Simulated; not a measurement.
# Li2RhCoO4, r2SCAN: a self-consistent calculation at fixed positions

Program: an electronic-structure code (development build), plane waves with its own PAW datasets. The cell is a crystal's, with a point defect. It was generated, and needn't be a real material.

## Input

Lengths are in Å, energies in eV and positions fractional. Keys for the starting density, mixing and convergence are left out.

```yaml
crystal:
  lattice:
    - [4.286781, 2.653579, -0.039699]
    - [-1.401502, 2.606078, -0.272636]
    - [1.622718, 0.472595, 4.798246]
  atoms:
    - { symbol: Li, position: [0.007126, 0.018043, 0.003898] }
    - { symbol: Li, position: [0.501106, 0.508815, 0.991062] }
    - { symbol: Rh, position: [0.998214, 0.492719, 0.515197] }
    - { symbol: Co, position: [0.484022, 0.004878, 0.517626] }
    - { symbol: O, position: [0.263182, 0.511002, 0.70468] }
    - { symbol: O, position: [0.746398, 0.992036, 0.708333] }
    - { symbol: O, position: [0.249398, 0.00352, 0.278719] }
    - { symbol: O, position: [0.737976, 0.508548, 0.276702] }
kpoints:
  mp_grid: { grid: [4, 6, 4], shift: [0.0, 0.0, 0.0] }
magnetization:
  spin_polarized: false
scf:
  occupations: { method: tetrahedron }
  lower_state_search: "off"
hamiltonian:
  pseudopotentials: { kind: paw }
  xc: r2scan
basis:
  ecutwfc: 500
```

## Result

- Free energy: -14231.4036 eV per cell, -1778.9255 eV per atom (its zero depends on the PAW datasets)
- Valence electrons: 64
- k-points at the start of the run: 52
- Spin: not polarised

Electrons near each atom are the smooth valence density's integral over a sphere (radii in Å: Li 1.40, Rh 1.40, Co 1.39, O 0.95). The spheres may overlap, only waves up to 11 Å⁻¹ are summed, and the values aren't ionic charges.

| Atom | Electrons |
|---|---|
| Li 1 | 3.28 |
| Li 2 | 3.38 |
| Rh 3 | 17.40 |
| Co 4 | 17.91 |
| O 5 | 5.87 |
| O 6 | 5.85 |
| O 7 | 5.81 |
| O 8 | 5.72 |

Long-wave Fourier components of the smooth valence density, as its integral over the cell times exp(-iG·r), in electrons:

| h k l | d, Å | Re | Im |
|---|---|---|---|
| 1 0 0 | 4.756 | -1.85 | -1.37 |
| 0 0 1 | 4.749 | -28.4 | 2.69 |
| 1 0 1 | 4.096 | 1.41 | 0.71 |
| 1 0 -1 | 2.918 | 1.92 | 1.85 |
| 0 1 0 | 2.915 | 1.94 | -0.29 |
| 0 1 -1 | 2.718 | -1.80 | 0.29 |
| 1 1 0 | 2.626 | -17.2 | -1.79 |
| 2 0 1 | 2.475 | -14.4 | -0.34 |
| 1 0 2 | 2.472 | -1.89 | -0.55 |
| 1 -1 1 | 2.443 | 8.09 | -1.88 |
| 2 0 0 | 2.378 | 7.68 | 2.08 |
| 0 0 2 | 2.375 | 8.78 | -5.26 |
| 1 -1 0 | 2.365 | -15.4 | -0.93 |
| 1 1 1 | 2.312 | 7.98 | -1.49 |

This state isn't known to be the ground state.
